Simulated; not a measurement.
# Dy4Cd2, r2SCAN: a self-consistent calculation at fixed positions

Program: an electronic-structure code (development build), plane waves with its own PAW datasets. The cell is a known structure type with other elements put in, then strained and with its atoms displaced. It was generated, and needn't be a real material.

## Input

Lengths are in Å, energies in eV and positions fractional. Keys for the starting density, mixing and convergence are left out.

```yaml
crystal:
  lattice:
    - [2.673145, 4.617316, -0.014618]
    - [-2.580599, 4.563885, -0.033877]
    - [0.024067, -0.034989, 6.749304]
  atoms:
    - { symbol: Dy, position: [0.338804, 0.27977, 0.781076] }
    - { symbol: Dy, position: [0.651012, 0.709038, 0.235731] }
    - { symbol: Cd, position: [0.338359, 0.360117, 0.243565] }
    - { symbol: Cd, position: [0.667321, 0.69068, 0.739016] }
    - { symbol: Dy, position: [0.986646, 0.99318, 0.990238] }
    - { symbol: Dy, position: [0.015085, 0.991256, 0.531103] }
kpoints:
  mp_grid: { grid: [4, 4, 3], shift: [0.5, 0.5, 0.0] }
magnetization:
  spin_polarized: false
scf:
  occupations: { method: fermi_dirac, width: 0.1273 }
  lower_state_search: standard
hamiltonian:
  pseudopotentials: { kind: paw }
  xc: r2scan
basis:
  ecutwfc: 500
```

## Result

- Free energy: -58991.3074 eV per cell, -9831.8846 eV per atom (its zero depends on the PAW datasets)
- Energy extrapolated to zero smearing: -58990.4553 eV per cell
- Valence electrons: 120
- k-points at the start of the run: 24
- Spin: not polarised

Electrons near each atom are the smooth valence density's integral over a sphere (radii in Å: Dy 1.40, Cd 1.40). The spheres may overlap, only waves up to 11 Å⁻¹ are summed, and the values aren't ionic charges.

| Atom | Electrons |
|---|---|
| Dy 1 | 17.95 |
| Dy 2 | 17.85 |
| Cd 3 | 18.89 |
| Cd 4 | 18.95 |
| Dy 5 | 17.91 |
| Dy 6 | 17.85 |

Long-wave Fourier components of the smooth valence density, as its integral over the cell times exp(-iG·r), in electrons:

| h k l | d, Å | Re | Im |
|---|---|---|---|
| 0 0 1 | 6.749 | 4.86 | 4.29 |
| 1 0 0 | 4.600 | -3.11 | -0.44 |
| 1 1 0 | 4.590 | -5.99 | 2.74 |
| 0 1 0 | 4.520 | 8.05 | 3.98 |
| 1 1 -1 | 3.814 | -8.16 | 7.08 |
| 1 0 1 | 3.803 | -4.23 | 4.87 |
| 1 0 -1 | 3.799 | 0.65 | -5.31 |
| 1 1 1 | 3.777 | 3.55 | 2.42 |
| 0 1 -1 | 3.776 | -2.18 | -12.1 |
| 0 1 1 | 3.736 | 0.98 | 5.82 |
| 0 0 2 | 3.374 | -28.9 | -3.93 |
| 1 1 -2 | 2.732 | 54.9 | 4.00 |
| 1 0 2 | 2.722 | 53.1 | -3.14 |
| 1 0 -2 | 2.719 | 41.9 | 2.37 |

This state isn't known to be the ground state.
